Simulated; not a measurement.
# Os2Tl4, a composed functional: a self-consistent calculation at fixed positions

Program: an electronic-structure code (development build), plane waves with its own PAW datasets. The cell is a known structure type with other elements put in, at an estimated volume. It was generated, and needn't be a real material.

## Input

Lengths are in Å, energies in eV and positions fractional. Keys for the starting density, mixing and convergence are left out.

```yaml
crystal:
  lattice:
    - [0.0, 3.521438, 0.0]
    - [4.837709, -1.760719, 0.0]
    - [-0.800935, 1.760719, -7.17875]
  atoms:
    - { symbol: Os, position: [0.8452, 0.3922, 0.7018] }
    - { symbol: Os, position: [0.1548, 0.6078, 0.2982] }
    - { symbol: Tl, position: [0.1665, 0.2568, 0.9688] }
    - { symbol: Tl, position: [0.8785, 0.7432, 0.0312] }
    - { symbol: Tl, position: [0.5933, 0.8021, 0.6067] }
    - { symbol: Tl, position: [0.3979, 0.1979, 0.3933] }
kpoints:
  mp_grid: { grid: [6, 4, 3], shift: [0.5, 0.5, 0.5] }
magnetization:
  spin_polarized: false
scf:
  occupations: { method: fermi_dirac }
  lower_state_search: "off"
hamiltonian:
  pseudopotentials: { kind: paw }
  xc: { exchange: r2scan, correlation: pbe }
basis:
  ecutwfc: 500
```

## Result

- Free energy: -68612.4550 eV per cell, -11435.4092 eV per atom (its zero depends on the PAW datasets)
- Energy extrapolated to zero smearing: -68612.3946 eV per cell
- Valence electrons: 84
- k-points at the start of the run: 36
- Spin: not polarised

Electrons near each atom are the smooth valence density's integral over a sphere (radii in Å: Os 1.40, Tl 1.40). The spheres may overlap, only waves up to 11 Å⁻¹ are summed, and the values aren't ionic charges.

| Atom | Electrons |
|---|---|
| Os 1 | 14.82 |
| Os 2 | 14.82 |
| Tl 3 | 11.58 |
| Tl 4 | 11.58 |
| Tl 5 | 11.45 |
| Tl 6 | 11.45 |

Long-wave Fourier components of the smooth valence density, as its integral over the cell times exp(-iG·r), in electrons:

| h k l | d, Å | Re | Im |
|---|---|---|---|
| 0 0 1 | 7.179 | -4.09 | 0.00 |
| 0 1 0 | 4.808 | -14.3 | 0.00 |
| 0 1 -1 | 4.217 | -6.92 | 0.00 |
| 0 1 1 | 3.804 | 6.76 | 0.00 |
| 0 0 2 | 3.589 | 1.11 | 0.00 |
| 1 0 0 | 3.249 | 8.05 | -1.65 |
| 1 -1 1 | 3.249 | 8.05 | -1.64 |
| 1 0 1 | 3.196 | -3.34 | -1.47 |
| 1 -1 0 | 3.196 | -3.34 | -1.47 |
| 0 1 -2 | 3.042 | 0.64 | 0.00 |
| 1 0 -1 | 2.770 | 28.7 | -0.46 |
| 1 -1 2 | 2.770 | 28.7 | -0.46 |
| 0 1 2 | 2.735 | 21.3 | 0.00 |
| 1 0 2 | 2.673 | 15.0 | -1.37 |

This state isn't known to be the ground state.
